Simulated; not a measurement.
# Se4Nb2Na2, PBE: a self-consistent calculation at fixed positions

Program: an electronic-structure code (development build), plane waves with its own PAW datasets. The cell is strained, with displaced atoms. It was generated, and needn't be a real material.

## Input

Lengths are in Å, energies in eV and positions fractional. Keys for the starting density, mixing and convergence are left out.

```yaml
crystal:
  lattice:
    - [1.679304, 2.937726, -0.012175]
    - [-1.685639, 2.941383, -0.002577]
    - [-0.042428, -0.037652, 14.971806]
  atoms:
    - { symbol: Se, position: [0.332839, 0.360507, 0.144419] }
    - { symbol: Se, position: [0.641151, 0.655243, 0.63635] }
    - { symbol: Se, position: [0.266626, 0.319047, 0.361676] }
    - { symbol: Se, position: [0.575397, 0.747881, 0.862339] }
    - { symbol: Nb, position: [0.026725, 0.990449, 0.258925] }
    - { symbol: Nb, position: [0.923013, 0.025506, 0.749128] }
    - { symbol: Na, position: [0.994458, 0.995833, 0.986216] }
    - { symbol: Na, position: [0.961038, 0.991216, 0.507603] }
kpoints:
  mp_grid: { grid: [6, 6, 2], shift: [0.5, 0.5, 0.0] }
magnetization:
  spin_polarized: false
scf:
  occupations: { method: fermi_dirac }
  lower_state_search: "off"
hamiltonian:
  pseudopotentials: { kind: paw }
  xc: pbe
basis:
  ecutwfc: 420
```

## Result

- Free energy: -33960.0121 eV per cell, -4245.0015 eV per atom (its zero depends on the PAW datasets)
- Energy extrapolated to zero smearing: -33960.0002 eV per cell
- Valence electrons: 108
- k-points at the start of the run: 36
- Spin: not polarised

Electrons near each atom are the smooth valence density's integral over a sphere (radii in Å: Se 1.40, Nb 1.40, Na 1.40). The spheres may overlap, only waves up to 11 Å⁻¹ are summed, and the values aren't ionic charges.

| Atom | Electrons |
|---|---|
| Se 1 | 15.23 |
| Se 2 | 15.32 |
| Se 3 | 15.49 |
| Se 4 | 15.34 |
| Nb 5 | 11.69 |
| Nb 6 | 11.53 |
| Na 7 | 8.45 |
| Na 8 | 8.43 |

Long-wave Fourier components of the smooth valence density, as its integral over the cell times exp(-iG·r), in electrons:

| h k l | d, Å | Re | Im |
|---|---|---|---|
| 0 0 1 | 14.972 | -1.37 | 0.63 |
| 0 0 2 | 7.486 | -17.0 | 2.00 |
| 0 0 3 | 4.990 | 0.73 | 4.95 |
| 0 0 4 | 3.743 | -15.9 | 0.76 |
| 0 0 5 | 2.994 | -0.10 | 5.49 |
| 1 1 0 | 2.939 | 4.89 | -0.61 |
| 0 1 0 | 2.923 | 8.74 | 1.52 |
| 1 0 0 | 2.918 | 2.53 | -2.98 |
| 1 1 -1 | 2.887 | -21.6 | -2.95 |
| 1 1 1 | 2.882 | 26.4 | 6.13 |
| 0 1 1 | 2.870 | -24.9 | 7.08 |
| 1 0 -1 | 2.868 | 24.8 | 4.63 |
| 0 1 -1 | 2.868 | 29.1 | -2.80 |
| 1 0 1 | 2.860 | -33.7 | -9.40 |

This state isn't known to be the ground state.
